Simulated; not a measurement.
# Rh6As4Mg, a composed functional: a self-consistent calculation at fixed positions

Program: an electronic-structure code (development build), plane waves with its own PAW datasets. The cell is a known structure type with other elements put in, at an estimated volume. It was generated, and needn't be a real material.

## Input

Lengths are in Å, energies in eV and positions fractional. Keys for the starting density, mixing and convergence are left out.

```yaml
crystal:
  lattice:
    - [3.653364, 6.327809, 0.0]
    - [-3.653364, 6.327809, 0.0]
    - [0.0, 0.0, 3.658042]
  atoms:
    - { symbol: Rh, position: [0.1925, 0.615, 0.5] }
    - { symbol: Rh, position: [0.615, 0.1925, 0.5] }
    - { symbol: Rh, position: [0.1925, 0.1925, 0.5] }
    - { symbol: Rh, position: [0.5344, 0.9312, 0.0] }
    - { symbol: Rh, position: [0.9312, 0.5344, 0.0] }
    - { symbol: Rh, position: [0.5344, 0.5344, 0.0] }
    - { symbol: As, position: [0.3333, 0.3334, 0.0] }
    - { symbol: Mg, position: [0.0, 0.0, 0.0] }
    - { symbol: As, position: [0.814, 0.372, 0.5] }
    - { symbol: As, position: [0.372, 0.814, 0.5] }
    - { symbol: As, position: [0.814, 0.814, 0.5] }
kpoints:
  mp_grid: { grid: [3, 3, 5], shift: [0.0, 0.0, 0.0] }
magnetization:
  spin_polarized: false
scf:
  occupations: { method: fermi_dirac }
  lower_state_search: "off"
hamiltonian:
  pseudopotentials: { kind: paw }
  xc: { exchange: { rpw86: 0.88, slater: 0.12 }, correlation: lda }
basis:
  ecutwfc: 420
```

## Result

- Free energy: -60397.1524 eV per cell, -5490.6502 eV per atom (its zero depends on the PAW datasets)
- Energy extrapolated to zero smearing: -60397.0668 eV per cell
- Valence electrons: 172
- k-points at the start of the run: 12
- Spin: not polarised

Electrons near each atom are the smooth valence density's integral over a sphere (radii in Å: Rh 1.40, As 1.40, Mg 1.40). The spheres may overlap, only waves up to 11 Å⁻¹ are summed, and the values aren't ionic charges.

| Atom | Electrons |
|---|---|
| Rh 1 | 16.52 |
| Rh 2 | 16.52 |
| Rh 3 | 16.52 |
| Rh 4 | 16.46 |
| Rh 5 | 16.46 |
| Rh 6 | 16.46 |
| As 7 | 14.56 |
| Mg 8 | 8.83 |
| As 9 | 14.52 |
| As 10 | 14.52 |
| As 11 | 14.52 |

Long-wave Fourier components of the smooth valence density, as its integral over the cell times exp(-iG·r), in electrons:

| h k l | d, Å | Re | Im |
|---|---|---|---|
| 0 1 0 | 6.328 | -13.1 | -2.04 |
| 1 0 0 | 6.328 | -13.1 | -2.05 |
| 1 1 0 | 6.328 | -13.1 | 2.05 |
| 0 0 1 | 3.658 | -14.9 | 0.00 |
| 1 -1 0 | 3.653 | -7.78 | 0.01 |
| 1 2 0 | 3.653 | -7.78 | -0.01 |
| 2 1 0 | 3.653 | -7.78 | 0.00 |
| 0 1 1 | 3.167 | -10.3 | 2.46 |
| 0 1 -1 | 3.167 | -10.3 | 2.46 |
| 1 0 1 | 3.167 | -10.3 | 2.46 |
| 1 0 -1 | 3.167 | -10.3 | 2.46 |
| 1 1 1 | 3.167 | -10.3 | -2.46 |
| 1 1 -1 | 3.167 | -10.3 | -2.46 |
| 0 2 0 | 3.164 | -0.63 | 7.40 |

This state isn't known to be the ground state.
